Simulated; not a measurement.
# S2Au2O6, PBE: a self-consistent calculation at fixed positions

Program: an electronic-structure code (development build), plane waves with its own PAW datasets. The cell is a known structure type with other elements put in, at an estimated volume. It was generated, and needn't be a real material.

## Input

Lengths are in Å, energies in eV and positions fractional. Keys for the starting density, mixing and convergence are left out.

```yaml
crystal:
  lattice:
    - [2.708904, 1.563984, 4.336669]
    - [-2.708904, 1.563984, 4.336669]
    - [0.0, -3.127968, 4.336669]
  atoms:
    - { symbol: S, position: [0.25, 0.25, 0.25] }
    - { symbol: S, position: [0.75, 0.75, 0.75] }
    - { symbol: Au, position: [0.0, 0.0, 0.0] }
    - { symbol: Au, position: [0.5, 0.5, 0.5] }
    - { symbol: O, position: [0.6946, 0.8054, 0.25] }
    - { symbol: O, position: [0.25, 0.6946, 0.8054] }
    - { symbol: O, position: [0.8054, 0.25, 0.6946] }
    - { symbol: O, position: [0.3054, 0.1946, 0.75] }
    - { symbol: O, position: [0.75, 0.3054, 0.1946] }
    - { symbol: O, position: [0.1946, 0.75, 0.3054] }
kpoints:
  mp_grid: { grid: [4, 4, 4], shift: [0.0, 0.0, 0.0] }
magnetization:
  spin_polarized: false
scf:
  occupations: { method: fermi_dirac }
  lower_state_search: "off"
hamiltonian:
  pseudopotentials: { kind: paw }
  xc: pbe
basis:
  ecutwfc: 420
```

## Result

- Free energy: -31482.5827 eV per cell, -3148.2583 eV per atom (its zero depends on the PAW datasets)
- Energy extrapolated to zero smearing: -31482.4879 eV per cell
- Valence electrons: 86
- k-points at the start of the run: 13
- Spin: not polarised

Electrons near each atom are the smooth valence density's integral over a sphere (radii in Å: S 1.32, Au 1.40, O 0.95). The spheres may overlap, only waves up to 11 Å⁻¹ are summed, and the values aren't ionic charges.

| Atom | Electrons |
|---|---|
| S 1 | 4.75 |
| S 2 | 4.75 |
| Au 3 | 18.98 |
| Au 4 | 18.98 |
| O 5 | 5.67 |
| O 6 | 5.67 |
| O 7 | 5.67 |
| O 8 | 5.67 |
| O 9 | 5.67 |
| O 10 | 5.67 |

Long-wave Fourier components of the smooth valence density, as its integral over the cell times exp(-iG·r), in electrons:

| h k l | d, Å | Re | Im |
|---|---|---|---|
| 1 1 0 | 3.805 | 29.0 | 0.00 |
| 0 1 1 | 3.805 | 29.0 | 0.00 |
| 1 0 1 | 3.805 | 29.0 | 0.00 |
| 0 1 -1 | 2.709 | 15.8 | 0.00 |
| 1 0 -1 | 2.709 | 15.8 | 0.00 |
| 1 -1 0 | 2.709 | 15.8 | 0.00 |
| 1 2 1 | 2.673 | 17.2 | 0.00 |
| 2 1 1 | 2.673 | 17.2 | 0.00 |
| 1 1 2 | 2.673 | 17.2 | 0.00 |
| 1 2 0 | 2.297 | -9.37 | 0.00 |
| 2 1 0 | 2.297 | 9.37 | 0.00 |
| 0 2 1 | 2.297 | 9.37 | 0.00 |
| 2 0 1 | 2.297 | -9.37 | 0.00 |
| 0 1 2 | 2.297 | -9.37 | 0.00 |

This state isn't known to be the ground state.
